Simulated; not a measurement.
# O5F2K6C2, PBEsol: a self-consistent calculation at fixed positions

Program: an electronic-structure code (development build), plane waves with its own PAW datasets. The cell is a crystal's, with a point defect. It was generated, and needn't be a real material.

## Input

Lengths are in Å, energies in eV and positions fractional. Keys for the starting density, mixing and convergence are left out.

```yaml
crystal:
  lattice:
    - [3.560773, 2.023364, 5.338571]
    - [-3.622805, 2.001434, 5.389274]
    - [-0.050007, -4.076781, 5.384296]
  atoms:
    - { symbol: O, position: [0.918687, 0.750399, 0.56872] }
    - { symbol: O, position: [0.557904, 0.923148, 0.746895] }
    - { symbol: O, position: [0.761553, 0.579426, 0.923565] }
    - { symbol: O, position: [0.064625, 0.258156, 0.423776] }
    - { symbol: O, position: [0.242525, 0.435394, 0.084824] }
    - { symbol: F, position: [0.009015, 0.98115, 0.003331] }
    - { symbol: F, position: [0.504366, 0.502623, 0.498343] }
    - { symbol: K, position: [0.304795, 0.754883, 0.177892] }
    - { symbol: K, position: [0.199389, 0.30928, 0.733332] }
    - { symbol: K, position: [0.769215, 0.176642, 0.310795] }
    - { symbol: K, position: [0.677039, 0.235587, 0.833834] }
    - { symbol: K, position: [0.807683, 0.686457, 0.24779] }
    - { symbol: K, position: [0.244358, 0.820389, 0.676595] }
    - { symbol: C, position: [0.755531, 0.740071, 0.760268] }
    - { symbol: C, position: [0.244, 0.232637, 0.261696] }
kpoints:
  mp_grid: { grid: [3, 3, 3], shift: [0.5, 0.0, 0.0] }
magnetization:
  spin_polarized: false
scf:
  occupations: { method: fermi_dirac }
  lower_state_search: "off"
hamiltonian:
  pseudopotentials: { kind: paw }
  xc: pbesol
basis:
  ecutwfc: 420
```

## Result

- Free energy: -14002.7046 eV per cell, -933.5136 eV per atom (its zero depends on the PAW datasets)
- Energy extrapolated to zero smearing: -14002.7046 eV per cell
- Valence electrons: 106
- k-points at the start of the run: 14
- Spin: not polarised

Electrons near each atom are the smooth valence density's integral over a sphere (radii in Å: O 0.95, F 0.96, K 1.40, C 1.06). The spheres may overlap, only waves up to 11 Å⁻¹ are summed, and the values aren't ionic charges.

| Atom | Electrons |
|---|---|
| O 1 | 5.99 |
| O 2 | 5.84 |
| O 3 | 6.19 |
| O 4 | 6.02 |
| O 5 | 5.84 |
| F 6 | 6.73 |
| F 7 | 6.72 |
| K 8 | 7.94 |
| K 9 | 7.91 |
| K 10 | 7.91 |
| K 11 | 7.89 |
| K 12 | 7.94 |
| K 13 | 7.91 |
| C 14 | 6.48 |
| C 15 | 5.18 |

Long-wave Fourier components of the smooth valence density, as its integral over the cell times exp(-iG·r), in electrons:

| h k l | d, Å | Re | Im |
|---|---|---|---|
| 0 1 0 | 5.779 | -3.40 | 3.93 |
| 1 0 0 | 5.760 | 5.93 | 1.54 |
| 0 0 1 | 5.708 | -0.20 | 4.19 |
| 1 1 1 | 5.370 | 0.35 | -4.87 |
| 0 1 1 | 4.952 | 0.58 | 6.23 |
| 1 0 1 | 4.878 | 0.63 | -5.90 |
| 1 1 0 | 4.842 | 2.44 | -0.07 |
| 1 -1 0 | 3.591 | 8.97 | 2.30 |
| 1 0 -1 | 3.543 | 3.17 | 6.65 |
| 0 1 -1 | 3.525 | 4.73 | -3.44 |
| 1 2 1 | 3.386 | 23.8 | -2.93 |
| 1 1 2 | 3.369 | 21.5 | 0.98 |
| 2 1 1 | 3.355 | 22.0 | 1.97 |
| 1 -1 -1 | 3.055 | -6.65 | 0.91 |

This state isn't known to be the ground state.
